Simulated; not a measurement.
# Tm2As4Cu2, a composed functional: a self-consistent calculation at fixed positions

Program: an electronic-structure code (development build), plane waves with its own PAW datasets. The cell is a known structure type with other elements put in, at an estimated volume. It was generated, and needn't be a real material.

## Input

Lengths are in Å, energies in eV and positions fractional. Keys for the starting density, mixing and convergence are left out.

```yaml
crystal:
  lattice:
    - [3.830255, 0.0, 0.0]
    - [0.0, 3.830255, 0.0]
    - [0.0, 0.0, 9.713883]
  atoms:
    - { symbol: Tm, position: [0.25, 0.25, 0.23673] }
    - { symbol: Tm, position: [0.75, 0.75, 0.76327] }
    - { symbol: As, position: [0.75, 0.25, 0.0] }
    - { symbol: As, position: [0.25, 0.75, 0.0] }
    - { symbol: As, position: [0.75, 0.75, 0.33681] }
    - { symbol: As, position: [0.25, 0.25, 0.66319] }
    - { symbol: Cu, position: [0.75, 0.25, 0.5] }
    - { symbol: Cu, position: [0.25, 0.75, 0.5] }
kpoints:
  mp_grid: { grid: [5, 5, 2], shift: [0.0, 0.0, 0.0] }
magnetization:
  spin_polarized: false
scf:
  occupations: { method: fermi_dirac }
  lower_state_search: "off"
hamiltonian:
  pseudopotentials: { kind: paw }
  xc: { exchange: { pbe: 0.83, rpw86: 0.17 }, correlation: pbe }
basis:
  ecutwfc: 420
```

## Result

- Free energy: -58557.9361 eV per cell, -7319.7420 eV per atom (its zero depends on the PAW datasets)
- Energy extrapolated to zero smearing: -58557.5861 eV per cell
- Valence electrons: 144
- k-points at the start of the run: 12
- Spin: not polarised

Electrons near each atom are the smooth valence density's integral over a sphere (radii in Å: Tm 1.40, As 1.40, Cu 1.40). The spheres may overlap, only waves up to 11 Å⁻¹ are summed, and the values aren't ionic charges.

| Atom | Electrons |
|---|---|
| Tm 1 | 21.02 |
| Tm 2 | 21.02 |
| As 3 | 14.11 |
| As 4 | 14.11 |
| As 5 | 14.33 |
| As 6 | 14.33 |
| Cu 7 | 18.80 |
| Cu 8 | 18.80 |

Long-wave Fourier components of the smooth valence density, as its integral over the cell times exp(-iG·r), in electrons:

| h k l | d, Å | Re | Im |
|---|---|---|---|
| 0 0 1 | 9.714 | -19.5 | 0.00 |
| 0 0 2 | 4.857 | 9.18 | 0.00 |
| 0 1 1 | 3.563 | -15.3 | 0.00 |
| 0 1 -1 | 3.563 | 15.3 | 0.00 |
| 1 0 1 | 3.563 | -15.3 | 0.00 |
| 1 0 -1 | 3.563 | 15.3 | 0.00 |
| 0 0 3 | 3.238 | 3.80 | 0.00 |
| 0 1 2 | 3.008 | -23.1 | 0.00 |
| 0 1 -2 | 3.008 | 23.1 | 0.00 |
| 1 0 2 | 3.008 | -23.1 | 0.00 |
| 1 0 -2 | 3.008 | 23.1 | 0.00 |
| 1 1 0 | 2.708 | -1.81 | 0.00 |
| 1 -1 0 | 2.708 | 1.81 | 0.00 |
| 1 1 1 | 2.609 | -1.89 | 0.00 |

This state isn't known to be the ground state.
